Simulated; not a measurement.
# Pb2CoRhO6, RPBE: a self-consistent calculation at fixed positions

Program: an electronic-structure code (development build), plane waves with its own PAW datasets. The cell is a known structure type with other elements put in, at an estimated volume. It was generated, and needn't be a real material.

## Input

Lengths are in Å, energies in eV and positions fractional. Keys for the starting density, mixing and convergence are left out.

```yaml
crystal:
  lattice:
    - [-2.681108, 2.681108, 3.790521]
    - [2.681108, -2.681108, 3.790521]
    - [2.681108, 2.681108, -3.790521]
  atoms:
    - { symbol: Pb, position: [0.25, 0.75, 0.5] }
    - { symbol: Pb, position: [0.75, 0.25, 0.5] }
    - { symbol: Co, position: [0.0, 0.0, 0.0] }
    - { symbol: Rh, position: [0.5, 0.5, 0.0] }
    - { symbol: O, position: [0.26145, 0.26145, 0.5229] }
    - { symbol: O, position: [0.26145, 0.73855, 0.0] }
    - { symbol: O, position: [0.73855, 0.73855, 0.4771] }
    - { symbol: O, position: [0.73855, 0.26145, 0.0] }
    - { symbol: O, position: [0.2596, 0.2596, 0.0] }
    - { symbol: O, position: [0.7404, 0.7404, 0.0] }
kpoints:
  mp_grid: { grid: [4, 4, 5], shift: [0.5, 0.5, 0.0] }
magnetization:
  spin_polarized: false
scf:
  occupations: { method: gaussian, width: 0.1672 }
  lower_state_search: "off"
hamiltonian:
  pseudopotentials: { kind: paw }
  xc: rpbe
basis:
  ecutwfc: 420
```

## Result

- Free energy: -38789.8966 eV per cell, -3878.9897 eV per atom (its zero depends on the PAW datasets)
- Energy extrapolated to zero smearing: -38789.8359 eV per cell
- Valence electrons: 98
- k-points at the start of the run: 26
- Spin: not polarised

Electrons near each atom are the smooth valence density's integral over a sphere (radii in Å: Pb 1.40, Co 1.39, Rh 1.40, O 0.95). The spheres may overlap, only waves up to 11 Å⁻¹ are summed, and the values aren't ionic charges.

| Atom | Electrons |
|---|---|
| Pb 1 | 11.85 |
| Pb 2 | 11.85 |
| Co 3 | 17.23 |
| Rh 4 | 18.65 |
| O 5 | 5.76 |
| O 6 | 5.76 |
| O 7 | 5.76 |
| O 8 | 5.76 |
| O 9 | 5.76 |
| O 10 | 5.76 |

Long-wave Fourier components of the smooth valence density, as its integral over the cell times exp(-iG·r), in electrons:

| h k l | d, Å | Re | Im |
|---|---|---|---|
| 0 1 0 | 4.378 | -0.93 | 0.00 |
| 0 1 -1 | 4.378 | -0.93 | 0.00 |
| 1 0 0 | 4.378 | -0.93 | 0.00 |
| 1 0 -1 | 4.378 | -0.93 | 0.00 |
| 0 0 1 | 3.792 | 17.9 | 0.00 |
| 1 -1 0 | 3.792 | 17.9 | 0.00 |
| 1 1 -1 | 3.791 | 17.9 | 0.00 |
| 1 -1 1 | 2.681 | 26.3 | 0.00 |
| 1 -1 -1 | 2.681 | 26.3 | 0.00 |
| 0 2 -1 | 2.681 | 26.2 | 0.00 |
| 1 1 0 | 2.681 | 26.2 | 0.00 |
| 1 1 -2 | 2.681 | 26.2 | 0.00 |
| 2 0 -1 | 2.681 | 26.2 | 0.00 |
| 0 1 1 | 2.286 | 3.20 | 0.00 |

This state isn't known to be the ground state.
